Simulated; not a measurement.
# Lu4Fe8O16, r2SCAN: a self-consistent calculation at fixed positions

Program: an electronic-structure code (development build), plane waves with its own PAW datasets. The cell is strained, with displaced atoms. It was generated, and needn't be a real material.

## Input

Lengths are in Å, energies in eV and positions fractional. Keys for the starting density, mixing and convergence are left out.

```yaml
crystal:
  lattice:
    - [5.086274, 2.993476, 0.047975]
    - [-3.307966, 5.843394, -0.028753]
    - [3.425763, -1.920442, 8.440226]
  atoms:
    - { symbol: Lu, position: [0.98962, 0.99498, 0.011345] }
    - { symbol: Lu, position: [0.993985, 0.509932, 0.01736] }
    - { symbol: Lu, position: [0.514072, 0.234799, 0.980835] }
    - { symbol: Lu, position: [0.493083, 0.737383, 0.009594] }
    - { symbol: Fe, position: [0.291712, 0.060159, 0.635878] }
    - { symbol: Fe, position: [0.291771, 0.577133, 0.651732] }
    - { symbol: Fe, position: [0.77791, 0.339722, 0.633305] }
    - { symbol: Fe, position: [0.809884, 0.80946, 0.641177] }
    - { symbol: Fe, position: [0.223466, 0.204527, 0.357778] }
    - { symbol: Fe, position: [0.211107, 0.667245, 0.355369] }
    - { symbol: Fe, position: [0.717324, 0.444239, 0.357405] }
    - { symbol: Fe, position: [0.725134, 0.907909, 0.346271] }
    - { symbol: O, position: [0.356359, 0.434223, 0.377508] }
    - { symbol: O, position: [0.367739, 0.938175, 0.363897] }
    - { symbol: O, position: [0.872657, 0.202098, 0.37453] }
    - { symbol: O, position: [0.873129, 0.690134, 0.38799] }
    - { symbol: O, position: [0.118803, 0.308109, 0.624264] }
    - { symbol: O, position: [0.122922, 0.800159, 0.615837] }
    - { symbol: O, position: [0.632251, 0.058789, 0.617423] }
    - { symbol: O, position: [0.627484, 0.56409, 0.615511] }
    - { symbol: O, position: [0.188514, 0.188667, 0.883501] }
    - { symbol: O, position: [0.215865, 0.707756, 0.882985] }
    - { symbol: O, position: [0.714652, 0.421648, 0.866131] }
    - { symbol: O, position: [0.733135, 0.927905, 0.868722] }
    - { symbol: O, position: [0.291977, 0.051663, 0.125947] }
    - { symbol: O, position: [0.303144, 0.549649, 0.128468] }
    - { symbol: O, position: [0.790493, 0.301182, 0.124409] }
    - { symbol: O, position: [0.779958, 0.814151, 0.118553] }
kpoints:
  mp_grid: { grid: [3, 3, 2], shift: [0.5, 0.5, 0.0] }
magnetization:
  spin_polarized: false
scf:
  occupations: { method: fermi_dirac }
  lower_state_search: "off"
hamiltonian:
  pseudopotentials: { kind: paw }
  xc: r2scan
basis:
  ecutwfc: 500
```

## Result

- Free energy: -103965.7036 eV per cell, -3713.0608 eV per atom (its zero depends on the PAW datasets)
- Energy extrapolated to zero smearing: -103965.2811 eV per cell
- Valence electrons: 324
- k-points at the start of the run: 10
- Spin: not polarised

Electrons near each atom are the smooth valence density's integral over a sphere (radii in Å: Lu 1.40, Fe 1.40, O 0.95). The spheres may overlap, only waves up to 11 Å⁻¹ are summed, and the values aren't ionic charges.

| Atom | Electrons |
|---|---|
| Lu 1 | 23.36 |
| Lu 2 | 23.08 |
| Lu 3 | 23.12 |
| Lu 4 | 23.22 |
| Fe 5 | 15.70 |
| Fe 6 | 15.92 |
| Fe 7 | 16.09 |
| Fe 8 | 16.29 |
| Fe 9 | 16.39 |
| Fe 10 | 16.19 |
| Fe 11 | 16.10 |
| Fe 12 | 15.86 |
| O 13 | 5.78 |
| O 14 | 5.62 |
| O 15 | 5.64 |
| O 16 | 5.75 |
| O 17 | 5.63 |
| O 18 | 5.73 |
| O 19 | 5.63 |
| O 20 | 5.75 |
| O 21 | 5.74 |
| O 22 | 5.80 |
| O 23 | 5.77 |
| O 24 | 5.79 |
| O 25 | 5.76 |
| O 26 | 5.82 |
| O 27 | 5.80 |
| O 28 | 5.88 |

Long-wave Fourier components of the smooth valence density, as the integral over the cell of the density times exp(-iG·r), in electrons:

| h k l | d, Å | Re | Im |
|---|---|---|---|
| 0 0 1 | 8.409 | 17.8 | -4.62 |
| 0 1 -1 | 6.254 | 3.69 | -1.59 |
| 0 1 0 | 6.217 | -5.27 | 6.09 |
| 1 0 0 | 5.725 | 2.75 | 3.68 |
| 1 0 1 | 5.378 | -1.75 | -1.11 |
| 1 1 0 | 4.455 | 0.35 | 2.73 |
| 1 -1 1 | 4.385 | 4.48 | 2.26 |
| 0 1 -2 | 4.322 | -7.03 | 0.48 |
| 0 1 1 | 4.285 | 7.95 | 2.71 |
| 1 0 -1 | 4.274 | -0.41 | 5.59 |
| 0 0 2 | 4.204 | 57.7 | -5.53 |
| 1 1 -1 | 4.077 | 7.64 | -3.55 |
| 1 -1 0 | 4.003 | 0.61 | -3.68 |
| 1 0 2 | 3.866 | 2.87 | -3.32 |

This state isn't known to be the ground state. Spin polarisation was switched off, and a magnetic state may lie much lower.
